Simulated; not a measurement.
# Pt3Ce3Mg3, PBE +U: a self-consistent calculation at fixed positions

Program: an electronic-structure code (development build), plane waves with its own PAW datasets. The cell matches entry 1534567 of the Crystallography Open Database, at 1.012 times its volume per atom.

## Input

Lengths are in Å, energies in eV and positions fractional. Keys for the starting density, mixing and convergence are left out.

```yaml
crystal:
  lattice:
    - [7.57925318, 0.0, 0.0]
    - [-3.78962659, 6.56383081, 0.0]
    - [0.0, 0.0, 4.1541238]
  atoms:
    - { symbol: Pt, position: [0.0, 0.0, 0.0] }
    - { symbol: Ce, position: [0.41444, 0.0, 0.0] }
    - { symbol: Ce, position: [0.58556, 0.58556, 0.0] }
    - { symbol: Ce, position: [0.0, 0.41444, 0.0] }
    - { symbol: Mg, position: [0.7612, 0.0, 0.5] }
    - { symbol: Mg, position: [0.2388, 0.2388, 0.5] }
    - { symbol: Mg, position: [0.0, 0.7612, 0.5] }
    - { symbol: Pt, position: [0.6667, 0.3333, 0.5] }
    - { symbol: Pt, position: [0.3333, 0.6667, 0.5] }
kpoints:
  mp_grid: { grid: [3, 3, 4], shift: [0.0, 0.0, 0.5] }
magnetization:
  spin_polarized: true
scf:
  occupations: { method: cold, width: 0.0216 }
hamiltonian:
  pseudopotentials: { kind: paw }
  xc: pbe
  hubbard:
    projectors: all-electron-ortho-atomic
    sites: [{ species: Ce, l: f, u_eff: 7.29 }]
basis:
  ecutwfc: 420
```

## Result

- Free energy: -63072.5500 eV per cell, -7008.0611 eV per atom (its zero depends on the PAW datasets)
- Energy extrapolated to zero smearing: -63072.5501 eV per cell
- Valence electrons: 120
- k-points at the start of the run: 18 (the crystal's symmetry wasn't imposed)
- Spin: collinear
- Total spin moment of the cell: about 3.4 μB

Electrons near each atom are the smooth valence density's integral over a sphere (radii in Å: Pt 1.40, Ce 1.40, Mg 1.40). The spheres may overlap, only waves up to 11 Å⁻¹ are summed, and the values aren't ionic charges. The spin moments are the program's own, from other spheres that don't overlap.

| Atom | Electrons | Spin moment, μB |
|---|---|---|
| Pt 1 | 17.03 | 0.00 |
| Ce 2 | 9.33 | 1.01 |
| Ce 3 | 9.33 | 1.01 |
| Ce 4 | 9.33 | 1.01 |
| Mg 5 | 9.06 | 0.00 |
| Mg 6 | 9.06 | 0.00 |
| Mg 7 | 9.06 | 0.00 |
| Pt 8 | 17.00 | 0.00 |
| Pt 9 | 17.00 | 0.00 |

Long-wave Fourier components of the smooth valence density, as its integral over the cell times exp(-iG·r), in electrons:

| h k l | d, Å | Re | Im |
|---|---|---|---|
| 0 1 0 | 6.564 | 3.53 | 0.00 |
| 1 0 0 | 6.564 | 3.53 | 0.00 |
| 1 -1 0 | 6.564 | 3.51 | 0.00 |
| 0 0 1 | 4.154 | -17.0 | 0.00 |
| 1 1 0 | 3.790 | 24.6 | 2.45 |
| 1 -2 0 | 3.790 | 24.6 | 2.45 |
| 2 -1 0 | 3.790 | 24.6 | -2.45 |
| 0 1 1 | 3.510 | 12.0 | 0.00 |
| 0 1 -1 | 3.510 | 12.0 | 0.00 |
| 1 0 1 | 3.510 | 12.0 | 0.00 |
| 1 0 -1 | 3.510 | 12.0 | 0.00 |
| 1 -1 1 | 3.510 | 12.1 | 0.00 |
| 1 -1 -1 | 3.510 | 12.1 | 0.00 |
| 0 2 0 | 3.282 | 3.03 | 0.00 |

This state isn't known to be the ground state. An open f shell has many self-consistent states, and a run often ends in a higher one.
